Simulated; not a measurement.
# Ce2Sn2Au2, a composed functional: a self-consistent calculation at fixed positions

Program: an electronic-structure code (development build), plane waves with its own PAW datasets. The cell is strained, with displaced atoms. It was generated, and needn't be a real material.

## Input

Lengths are in Å, energies in eV and positions fractional. Keys for the starting density, mixing and convergence are left out.

```yaml
crystal:
  lattice:
    - [2.35179, 4.07221, 0.003516]
    - [-2.355606, 4.074414, 0.001772]
    - [0.002847, 0.004984, 7.667129]
  atoms:
    - { symbol: Ce, position: [0.008624, 0.993863, 0.034879] }
    - { symbol: Ce, position: [0.976991, 0.029666, 0.506696] }
    - { symbol: Sn, position: [0.633875, 0.689845, 0.798617] }
    - { symbol: Sn, position: [0.335713, 0.338448, 0.311136] }
    - { symbol: Au, position: [0.672928, 0.659107, 0.234112] }
    - { symbol: Au, position: [0.320288, 0.35067, 0.723851] }
kpoints:
  mp_grid: { grid: [5, 5, 3], shift: [0.0, 0.0, 0.0] }
magnetization:
  spin_polarized: false
scf:
  occupations: { method: fermi_dirac }
  lower_state_search: "off"
hamiltonian:
  pseudopotentials: { kind: paw }
  xc: { exchange: { rpw86: 0.25, slater: 0.75 }, correlation: pbe }
basis:
  ecutwfc: 420
```

## Result

- Free energy: -50362.0048 eV per cell, -8393.6675 eV per atom (its zero depends on the PAW datasets)
- Energy extrapolated to zero smearing: -50361.7393 eV per cell
- Valence electrons: 90
- k-points at the start of the run: 38
- Spin: not polarised

Electrons near each atom are the smooth valence density's integral over a sphere (radii in Å: Ce 1.40, Sn 1.40, Au 1.40). The spheres may overlap, only waves up to 11 Å⁻¹ are summed, and the values aren't ionic charges.

| Atom | Electrons |
|---|---|
| Ce 1 | 9.29 |
| Ce 2 | 9.32 |
| Sn 3 | 12.36 |
| Sn 4 | 12.45 |
| Au 5 | 17.92 |
| Au 6 | 17.88 |

Long-wave Fourier components of the smooth valence density, as the integral over the cell of the density times exp(-iG·r), in electrons:

| h k l | d, Å | Re | Im |
|---|---|---|---|
| 0 0 1 | 7.667 | -2.30 | -1.58 |
| 0 1 0 | 4.077 | -11.9 | 0.30 |
| 1 0 0 | 4.074 | -11.3 | -0.81 |
| 1 1 0 | 4.073 | -9.56 | -0.32 |
| 0 0 2 | 3.834 | -29.7 | 1.90 |
| 0 1 1 | 3.600 | 7.65 | 9.49 |
| 0 1 -1 | 3.600 | -4.97 | 10.3 |
| 1 0 1 | 3.600 | 9.72 | 5.12 |
| 1 1 1 | 3.599 | -6.95 | -9.42 |
| 1 0 -1 | 3.596 | -9.44 | 9.13 |
| 1 1 -1 | 3.595 | 8.14 | -7.82 |
| 1 0 2 | 2.794 | 23.8 | -4.87 |
| 1 1 2 | 2.793 | 23.3 | -2.97 |
| 0 1 2 | 2.793 | 23.9 | -5.56 |

This state isn't known to be the ground state. Spin polarisation was switched off, and a magnetic state may lie much lower.
